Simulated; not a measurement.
# Si2Se2Hf2, r2SCAN: a self-consistent calculation at fixed positions

Program: an electronic-structure code (development build), plane waves with its own PAW datasets. The cell is a known structure type with other elements put in, at an estimated volume. It was generated, and needn't be a real material.

## Input

Lengths are in Å, energies in eV and positions fractional. Keys for the starting density, mixing and convergence are left out.

```yaml
crystal:
  lattice:
    - [3.604571, 0.0, 0.0]
    - [0.0, 3.604571, 0.0]
    - [0.0, 0.0, 8.192207]
  atoms:
    - { symbol: Si, position: [0.0, 0.0, 0.0] }
    - { symbol: Si, position: [0.5, 0.5, 0.0] }
    - { symbol: Se, position: [0.0, 0.5, 0.615] }
    - { symbol: Se, position: [0.5, 0.0, 0.385] }
    - { symbol: Hf, position: [0.0, 0.5, 0.269] }
    - { symbol: Hf, position: [0.5, 0.0, 0.731] }
kpoints:
  mp_grid: { grid: [5, 5, 3], shift: [0.5, 0.5, 0.5] }
magnetization:
  spin_polarized: false
scf:
  occupations: { method: gaussian, width: 0.0313 }
  lower_state_search: "off"
hamiltonian:
  pseudopotentials: { kind: paw }
  xc: r2scan
basis:
  ecutwfc: 500
```

## Result

- Free energy: -43706.8297 eV per cell, -7284.4716 eV per atom (its zero depends on the PAW datasets)
- Energy extrapolated to zero smearing: -43706.8297 eV per cell
- Valence electrons: 92
- k-points at the start of the run: 12
- Spin: not polarised

Electrons near each atom are the smooth valence density's integral over a sphere (radii in Å: Si 1.40, Se 1.40, Hf 1.40). The spheres may overlap, only waves up to 11 Å⁻¹ are summed, and the values aren't ionic charges.

| Atom | Electrons |
|---|---|
| Si 1 | 3.53 |
| Si 2 | 3.53 |
| Se 3 | 15.36 |
| Se 4 | 15.36 |
| Hf 5 | 24.01 |
| Hf 6 | 24.01 |

Long-wave Fourier components of the smooth valence density, as its integral over the cell times exp(-iG·r), in electrons:

| h k l | d, Å | Re | Im |
|---|---|---|---|
| 0 0 1 | 8.192 | -21.6 | 0.00 |
| 0 0 2 | 4.096 | -32.5 | 0.00 |
| 0 1 1 | 3.299 | 0.00 | 21.3 |
| 0 1 -1 | 3.299 | 0.00 | -21.3 |
| 1 0 1 | 3.299 | 0.00 | -21.3 |
| 1 0 -1 | 3.299 | 0.00 | 21.3 |
| 0 0 3 | 2.731 | 24.2 | 0.00 |
| 0 1 2 | 2.706 | 0.00 | 12.6 |
| 0 1 -2 | 2.706 | 0.00 | -12.6 |
| 1 0 2 | 2.706 | 0.00 | -12.6 |
| 1 0 -2 | 2.706 | 0.00 | 12.6 |
| 1 1 0 | 2.549 | -49.1 | 0.00 |
| 1 -1 0 | 2.549 | -49.1 | 0.00 |
| 1 1 1 | 2.434 | 18.5 | 0.00 |

This state isn't known to be the ground state.
